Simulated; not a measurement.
# Sr3TmH4I4, PBE: a self-consistent calculation at fixed positions

Program: an electronic-structure code (development build), plane waves with its own PAW datasets. The cell is a crystal's, with a point defect. It was generated, and needn't be a real material.

## Input

Lengths are in Å, energies in eV and positions fractional. Keys for the starting density, mixing and convergence are left out.

```yaml
crystal:
  lattice:
    - [8.529553, -0.006103, -0.09005]
    - [-0.003052, 4.204507, 0.00357]
    - [-0.087042, 0.006901, 8.19427]
  atoms:
    - { symbol: Sr, position: [0.999135, 0.504659, 0.203464] }
    - { symbol: Sr, position: [0.53357, 0.483247, 0.201389] }
    - { symbol: Sr, position: [0.246002, 0.007121, 0.822899] }
    - { symbol: Tm, position: [0.754713, 0.061847, 0.821036] }
    - { symbol: H, position: [0.008213, 0.949868, 0.985713] }
    - { symbol: H, position: [0.493458, 0.00207, 0.989672] }
    - { symbol: H, position: [0.238626, 0.494512, 0.004629] }
    - { symbol: H, position: [0.745991, 0.486909, 0.995269] }
    - { symbol: I, position: [0.991772, 0.484573, 0.713575] }
    - { symbol: I, position: [0.504635, 0.471682, 0.705745] }
    - { symbol: I, position: [0.251049, 0.982463, 0.300516] }
    - { symbol: I, position: [0.742442, 0.971175, 0.285133] }
kpoints:
  mp_grid: { grid: [2, 4, 3], shift: [0.0, 0.5, 0.0] }
magnetization:
  spin_polarized: false
scf:
  occupations: { method: fermi_dirac }
  lower_state_search: "off"
hamiltonian:
  pseudopotentials: { kind: paw }
  xc: pbe
basis:
  ecutwfc: 420
```

## Result

- Free energy: -53669.4435 eV per cell, -4472.4536 eV per atom (its zero depends on the PAW datasets)
- Energy extrapolated to zero smearing: -53669.2555 eV per cell
- Valence electrons: 125
- k-points at the start of the run: 12
- Spin: not polarised

Electrons near each atom are the smooth valence density's integral over a sphere (radii in Å: Sr 1.40, Tm 1.40, H 0.66, I 1.40). The spheres may overlap, only waves up to 11 Å⁻¹ are summed, and the values aren't ionic charges.

| Atom | Electrons |
|---|---|
| Sr 1 | 8.06 |
| Sr 2 | 8.13 |
| Sr 3 | 8.07 |
| Tm 4 | 20.91 |
| H 5 | 0.62 |
| H 6 | 0.62 |
| H 7 | 0.62 |
| H 8 | 0.64 |
| I 9 | 15.22 |
| I 10 | 15.20 |
| I 11 | 15.20 |
| I 12 | 15.31 |

Long-wave Fourier components of the smooth valence density, as its integral over the cell times exp(-iG·r), in electrons:

| h k l | d, Å | Re | Im |
|---|---|---|---|
| 1 0 0 | 8.528 | 0.21 | 15.8 |
| 0 0 1 | 8.193 | 6.22 | 10.9 |
| 1 0 -1 | 5.972 | 11.9 | 5.34 |
| 1 0 1 | 5.847 | -9.42 | 8.29 |
| 2 0 0 | 4.264 | -12.7 | -2.49 |
| 0 1 0 | 4.205 | 10.7 | -7.44 |
| 0 0 2 | 4.096 | -65.3 | 13.1 |
| 2 0 -1 | 3.816 | -2.11 | -15.3 |
| 1 -1 0 | 3.773 | -6.30 | 6.39 |
| 1 1 0 | 3.769 | 5.56 | 9.82 |
| 2 0 1 | 3.750 | -11.0 | 14.2 |
| 0 1 1 | 3.743 | 18.2 | -17.8 |
| 0 1 -1 | 3.738 | -6.62 | 11.7 |
| 1 0 -2 | 3.723 | 5.46 | -12.1 |

This state isn't known to be the ground state.
